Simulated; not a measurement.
# Mg2In4S8, r2SCAN: a self-consistent calculation at fixed positions

Program: an electronic-structure code (development build), plane waves with its own PAW datasets. The cell is a slab in vacuum. It was generated, and needn't be a real material.

## Input

Lengths are in Å, energies in eV and positions fractional. Keys for the starting density, mixing and convergence are left out.

```yaml
crystal:
  lattice:
    - [7.726182, 0.0, 0.0]
    - [-0.076785, 10.856529, 0.0]
    - [0.0, 0.0, 19.48547668]
  atoms:
    - { symbol: Mg, position: [0.387073, 0.360739, 0.55227037] }
    - { symbol: Mg, position: [0.881513, 0.623026, 0.55135559] }
    - { symbol: In, position: [0.640626, 0.009624, 0.5517767] }
    - { symbol: In, position: [0.401551, 0.760164, 0.4475735] }
    - { symbol: In, position: [0.872167, 0.26461, 0.45031265] }
    - { symbol: In, position: [0.135869, 0.011759, 0.55853842] }
    - { symbol: S, position: [0.159138, 0.753254, 0.55721549] }
    - { symbol: S, position: [0.871196, 0.008026, 0.46698729] }
    - { symbol: S, position: [0.38309, 0.007709, 0.46110212] }
    - { symbol: S, position: [0.649433, 0.261692, 0.56377767] }
    - { symbol: S, position: [0.878618, 0.498743, 0.43622233] }
    - { symbol: S, position: [0.112692, 0.235143, 0.54822254] }
    - { symbol: S, position: [0.631936, 0.749965, 0.55776876] }
    - { symbol: S, position: [0.368997, 0.520232, 0.44724697] }
kpoints:
  mp_grid: { grid: [3, 2, 1], shift: [0.0, 0.5, 0.0] }
magnetization:
  spin_polarized: false
scf:
  occupations: { method: cold, width: 0.1792 }
  lower_state_search: "off"
hamiltonian:
  pseudopotentials: { kind: paw }
  xc: r2scan
efield:
  axis: 3
  dipole_correction: true
  amplitude: -0.009
basis:
  ecutwfc: 500
```

## Result

- Free energy: -33550.1816 eV per cell, -2396.4415 eV per atom (its zero depends on the PAW datasets)
- Energy extrapolated to zero smearing: -33550.1700 eV per cell
- Valence electrons: 120
- k-points at the start of the run: 3
- Spin: not polarised

Electrons near each atom are the smooth valence density's integral over a sphere (radii in Å: Mg 1.40, In 1.40, S 1.32). The spheres may overlap, only waves up to 11 Å⁻¹ are summed, and the values aren't ionic charges.

| Atom | Electrons |
|---|---|
| Mg 1 | 8.86 |
| Mg 2 | 8.80 |
| In 3 | 11.30 |
| In 4 | 11.16 |
| In 5 | 11.20 |
| In 6 | 11.29 |
| S 7 | 5.14 |
| S 8 | 5.22 |
| S 9 | 5.16 |
| S 10 | 5.25 |
| S 11 | 5.10 |
| S 12 | 5.31 |
| S 13 | 5.20 |
| S 14 | 5.07 |

Long-wave Fourier components of the smooth valence density, as its integral over the cell times exp(-iG·r), in electrons:

| h k l | d, Å | Re | Im |
|---|---|---|---|
| 0 0 1 | 19.485 | -112 | 8.21 |
| 0 1 0 | 10.857 | 11.3 | -2.03 |
| 0 0 2 | 9.743 | 88.5 | -14.6 |
| 0 1 1 | 9.484 | -9.89 | 7.85 |
| 0 1 -1 | 9.484 | -11.7 | -3.89 |
| 1 0 0 | 7.726 | -1.24 | 2.45 |
| 0 1 2 | 7.251 | 7.79 | -11.9 |
| 0 1 -2 | 7.251 | 11.1 | 8.25 |
| 1 0 1 | 7.182 | 1.38 | -1.87 |
| 1 0 -1 | 7.182 | 0.93 | -2.67 |
| 0 0 3 | 6.495 | -56.7 | 18.0 |
| 1 -1 0 | 6.316 | -8.72 | 7.28 |
| 1 1 0 | 6.274 | 6.30 | -10.7 |
| 1 0 2 | 6.054 | -1.31 | 1.00 |

This state isn't known to be the ground state.
